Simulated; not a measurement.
# CdSe, PBE: a self-consistent calculation at fixed positions

Program: an electronic-structure code (development build), plane waves with its own PAW datasets. The cell is a known structure type with other elements put in, then strained and with its atoms displaced. It was generated, and needn't be a real material.

## Input

Lengths are in Å, energies in eV and positions fractional. Keys for the starting density, mixing and convergence are left out.

```yaml
crystal:
  lattice:
    - [0.038664, 3.07291, 2.938221]
    - [2.986623, 0.070023, 2.906862]
    - [2.942165, 2.997093, 0.114481]
  atoms:
    - { symbol: Cd, position: [0.039151, 0.052965, 0.957495] }
    - { symbol: Se, position: [0.272657, 0.273091, 0.239783] }
kpoints:
  mp_grid: { grid: [5, 5, 6], shift: [0.0, 0.5, 0.0] }
magnetization:
  spin_polarized: false
scf:
  occupations: { method: fermi_dirac }
  lower_state_search: "off"
hamiltonian:
  pseudopotentials: { kind: paw }
  xc: pbe
basis:
  ecutwfc: 420
```

## Result

- Free energy: -13724.4031 eV per cell, -6862.2016 eV per atom (its zero depends on the PAW datasets)
- Energy extrapolated to zero smearing: -13724.4031 eV per cell
- Valence electrons: 36
- k-points at the start of the run: 76
- Spin: not polarised

Electrons near each atom are the smooth valence density's integral over a sphere (radii in Å: Cd 1.40, Se 1.40). The spheres may overlap, only waves up to 11 Å⁻¹ are summed, and the values aren't ionic charges.

| Atom | Electrons |
|---|---|
| Cd 1 | 18.96 |
| Se 2 | 15.26 |

Long-wave Fourier components of the smooth valence density, as its integral over the cell times exp(-iG·r), in electrons:

| h k l | d, Å | Re | Im |
|---|---|---|---|
| 1 1 1 | 3.476 | 16.6 | 7.14 |
| 1 0 0 | 3.413 | 12.4 | -15.2 |
| 0 1 0 | 3.367 | 11.9 | -16.3 |
| 0 0 1 | 3.297 | 14.5 | -7.79 |
| 1 0 1 | 2.997 | 2.56 | 1.14 |
| 0 1 1 | 2.944 | 2.52 | 0.01 |
| 1 1 0 | 2.862 | 0.78 | -4.14 |
| 2 1 1 | 2.123 | 16.1 | -8.21 |
| 1 -1 0 | 2.103 | 18.0 | 0.88 |
| 1 1 2 | 2.097 | 17.8 | -1.72 |
| 1 2 1 | 2.082 | 15.3 | -8.76 |
| 1 0 -1 | 2.023 | 15.9 | -6.23 |
| 0 1 -1 | 2.020 | 15.4 | -6.94 |
| 2 1 2 | 1.826 | 5.74 | -9.06 |

This state isn't known to be the ground state.
